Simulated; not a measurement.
# CRh2B2Ce, r2SCAN: a self-consistent calculation at fixed positions

Program: an electronic-structure code (development build), plane waves with its own PAW datasets. The cell is strained, with displaced atoms. It was generated, and needn't be a real material.

## Input

Lengths are in Å, energies in eV and positions fractional. Keys for the starting density, mixing and convergence are left out.

```yaml
crystal:
  lattice:
    - [0.012694, 3.827359, -0.005003]
    - [3.860648, 0.012694, -0.005108]
    - [1.943433, 1.926651, -5.007741]
  atoms:
    - { symbol: C, position: [0.00529, 0.02474, 0.980392] }
    - { symbol: Rh, position: [0.752755, 0.267648, 0.48998] }
    - { symbol: Rh, position: [0.229706, 0.735046, 0.50847] }
    - { symbol: B, position: [0.148456, 0.13831, 0.696263] }
    - { symbol: B, position: [0.836936, 0.84438, 0.290342] }
    - { symbol: Ce, position: [0.511901, 0.512597, 0.98698] }
kpoints:
  mp_grid: { grid: [5, 5, 4], shift: [0.0, 0.0, 0.0] }
magnetization:
  spin_polarized: false
scf:
  occupations: { method: fermi_dirac }
  lower_state_search: standard
hamiltonian:
  pseudopotentials: { kind: paw }
  xc: r2scan
basis:
  ecutwfc: 500
```

## Result

- Free energy: -19988.9366 eV per cell, -3331.4894 eV per atom (its zero depends on the PAW datasets)
- Energy extrapolated to zero smearing: -19988.8801 eV per cell
- Valence electrons: 56
- k-points at the start of the run: 51
- Spin: not polarised

Electrons near each atom are the smooth valence density's integral over a sphere (radii in Å: C 1.06, Rh 1.40, B 1.15, Ce 1.40). The spheres may overlap, only waves up to 11 Å⁻¹ are summed, and the values aren't ionic charges.

| Atom | Electrons |
|---|---|
| C 1 | 4.23 |
| Rh 2 | 16.76 |
| Rh 3 | 16.76 |
| B 4 | 3.67 |
| B 5 | 3.35 |
| Ce 6 | 9.32 |

Long-wave Fourier components of the smooth valence density, as its integral over the cell times exp(-iG·r), in electrons:

| h k l | d, Å | Re | Im |
|---|---|---|---|
| 0 0 1 | 5.003 | -18.4 | 0.89 |
| 0 1 1 | 3.605 | 0.04 | 0.10 |
| 0 1 0 | 3.599 | -3.51 | 0.15 |
| 1 0 1 | 3.578 | -1.22 | 0.41 |
| 1 0 0 | 3.572 | 0.68 | 0.52 |
| 1 1 1 | 2.727 | -11.2 | -1.07 |
| 1 -1 0 | 2.709 | -11.3 | -1.01 |
| 0 1 2 | 2.527 | -2.79 | -0.32 |
| 0 1 -1 | 2.521 | -0.17 | -0.14 |
| 1 0 2 | 2.518 | -3.81 | -0.12 |
| 1 0 -1 | 2.511 | -5.36 | 0.03 |
| 0 0 2 | 2.501 | 21.1 | 1.03 |
| 1 1 2 | 2.398 | 21.2 | 1.04 |
| 1 1 0 | 2.391 | 20.7 | -0.10 |

This state isn't known to be the ground state.
